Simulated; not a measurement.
# ErS2Hg, PBE with spin-orbit coupling: a self-consistent calculation at fixed positions

Program: an electronic-structure code (development build), plane waves with its own PAW datasets. The cell is a known structure type with other elements put in, then strained and with its atoms displaced. It was generated, and needn't be a real material.

## Input

Lengths are in Å, energies in eV and positions fractional. Keys for the starting density, mixing and convergence are left out.

```yaml
crystal:
  lattice:
    - [1.950374, 3.390137, 0.032877]
    - [-1.953123, 3.391724, 0.029664]
    - [-1.94613, 1.199396, 7.431496]
  atoms:
    - { symbol: Er, position: [0.012196, 0.996928, 0.995842], spin: 3, spin_axis: [0.49865, 0.86676, 0.00841] }
    - { symbol: S, position: [0.296061, 0.438037, 0.815212] }
    - { symbol: S, position: [0.804719, 0.535674, 0.210198] }
    - { symbol: Hg, position: [0.516186, 0.97684, 0.507533] }
kpoints:
  mp_grid: { grid: [5, 6, 3], shift: [0.0, 0.0, 0.0] }
magnetization:
  noncollinear: true
  spin_orbit: true
scf:
  occupations: { method: fermi_dirac }
hamiltonian:
  pseudopotentials: { kind: paw_fr }
  xc: pbe
basis:
  ecutwfc: 420
```

## Result

- Free energy: -27763.4829 eV per cell, -6940.8707 eV per atom (its zero depends on the PAW datasets)
- Energy extrapolated to zero smearing: -27763.4149 eV per cell
- Valence electrons: 54
- k-points at the start of the run: 90
- Spin: spinor wavefunctions
- Total spin moment of the cell: about (0.2, 2.1, 1.3) μB

Electrons near each atom are the smooth valence density's integral over a sphere (radii in Å: Er 1.40, S 1.32, Hg 1.40). The spheres may overlap, only waves up to 11 Å⁻¹ are summed, and the values aren't ionic charges. The spin moments are the program's own, under a smooth weight round each atom that overlaps its neighbours', so an atom can show some of a neighbour's spin and they needn't add up to the total.

| Atom | Electrons | Spin moment (x, y, z), μB |
|---|---|---|
| Er 1 | 19.98 | 0.22, 2.00, 1.20 |
| S 2 | 5.38 | 0.00, 0.02, 0.01 |
| S 3 | 5.29 | 0.00, 0.03, 0.02 |
| Hg 4 | 18.37 | 0.00, 0.00, 0.00 |

Long-wave Fourier components of the smooth valence density, as its integral over the cell times exp(-iG·r), in electrons:

| h k l | d, Å | Re | Im |
|---|---|---|---|
| 0 0 1 | 7.422 | 5.22 | 1.10 |
| 0 0 2 | 3.711 | 25.1 | 0.38 |
| 0 1 1 | 3.350 | 1.71 | -0.65 |
| 1 0 0 | 3.349 | 1.99 | 0.14 |
| 1 1 0 | 3.343 | -0.24 | -0.94 |
| 1 1 1 | 3.260 | 22.7 | 1.37 |
| 0 1 0 | 3.231 | 22.5 | 1.74 |
| 1 0 -1 | 3.226 | 22.8 | -0.95 |
| 1 0 1 | 2.904 | 30.5 | -4.38 |
| 0 1 2 | 2.902 | 30.9 | 1.25 |
| 1 1 -1 | 2.872 | 29.7 | -0.62 |
| 1 1 2 | 2.722 | 0.71 | 1.10 |
| 0 1 -1 | 2.684 | -0.30 | -2.67 |
| 1 0 -2 | 2.679 | -0.76 | -1.18 |

This state isn't known to be the ground state. An open f shell has many self-consistent states, and a run often ends in a higher one.
